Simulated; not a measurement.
# In4Sr2As4, a composed functional: a self-consistent calculation at fixed positions

Program: an electronic-structure code (development build), plane waves with its own PAW datasets. The cell is a known structure type with other elements put in, then strained and with its atoms displaced. It was generated, and needn't be a real material.

## Input

Lengths are in Å, energies in eV and positions fractional. Keys for the starting density, mixing and convergence are left out.

```yaml
crystal:
  lattice:
    - [2.064451, 3.69861, 0.037634]
    - [-2.155409, 3.751124, -0.030728]
    - [0.293219, 0.017103, 18.04884]
  atoms:
    - { symbol: In, position: [0.33073, 0.324518, 0.171874] }
    - { symbol: In, position: [0.654989, 0.683886, 0.677121] }
    - { symbol: In, position: [0.321511, 0.345565, 0.325361] }
    - { symbol: In, position: [0.672998, 0.661659, 0.826897] }
    - { symbol: Sr, position: [0.993191, 0.000312, 0.001753] }
    - { symbol: Sr, position: [0.990972, 0.002356, 0.497697] }
    - { symbol: As, position: [0.337932, 0.340851, 0.608932] }
    - { symbol: As, position: [0.665952, 0.666238, 0.109713] }
    - { symbol: As, position: [0.324126, 0.326399, 0.891997] }
    - { symbol: As, position: [0.645697, 0.674323, 0.394385] }
kpoints:
  mp_grid: { grid: [5, 5, 1], shift: [0.0, 0.5, 0.5] }
magnetization:
  spin_polarized: false
scf:
  occupations: { method: fermi_dirac, width: 0.0342 }
  lower_state_search: "off"
hamiltonian:
  pseudopotentials: { kind: paw }
  xc: { exchange: r2scan, correlation: pbe }
basis:
  ecutwfc: 500
```

## Result

- Free energy: -49019.8405 eV per cell, -4901.9840 eV per atom (its zero depends on the PAW datasets)
- Energy extrapolated to zero smearing: -49019.8405 eV per cell
- Valence electrons: 132
- k-points at the start of the run: 13
- Spin: not polarised

Electrons near each atom are the smooth valence density's integral over a sphere (radii in Å: In 1.40, Sr 1.40, As 1.40). The spheres may overlap, only waves up to 11 Å⁻¹ are summed, and the values aren't ionic charges.

| Atom | Electrons |
|---|---|
| In 1 | 11.44 |
| In 2 | 11.41 |
| In 3 | 11.40 |
| In 4 | 11.44 |
| Sr 5 | 8.03 |
| Sr 6 | 8.04 |
| As 7 | 14.16 |
| As 8 | 14.21 |
| As 9 | 14.19 |
| As 10 | 14.19 |

Long-wave Fourier components of the smooth valence density, as the integral over the cell of the density times exp(-iG·r), in electrons:

| h k l | d, Å | Re | Im |
|---|---|---|---|
| 0 0 1 | 18.042 | 0.29 | 0.02 |
| 0 0 2 | 9.021 | 1.90 | -0.01 |
| 0 0 3 | 6.014 | -0.90 | -1.49 |
| 0 0 4 | 4.510 | -44.7 | 1.59 |
| 1 1 0 | 3.724 | -29.6 | -0.38 |
| 0 1 0 | 3.709 | -28.5 | 0.61 |
| 0 1 -1 | 3.653 | 2.38 | -1.36 |
| 1 1 1 | 3.649 | -0.64 | -1.32 |
| 1 1 -1 | 3.645 | -3.84 | 0.19 |
| 1 0 0 | 3.631 | -29.6 | -0.99 |
| 0 1 1 | 3.614 | -2.04 | -1.06 |
| 0 0 5 | 3.608 | -1.04 | -0.58 |
| 1 0 1 | 3.580 | -1.04 | 0.28 |
| 1 0 -1 | 3.540 | 4.38 | 0.45 |

This state isn't known to be the ground state.
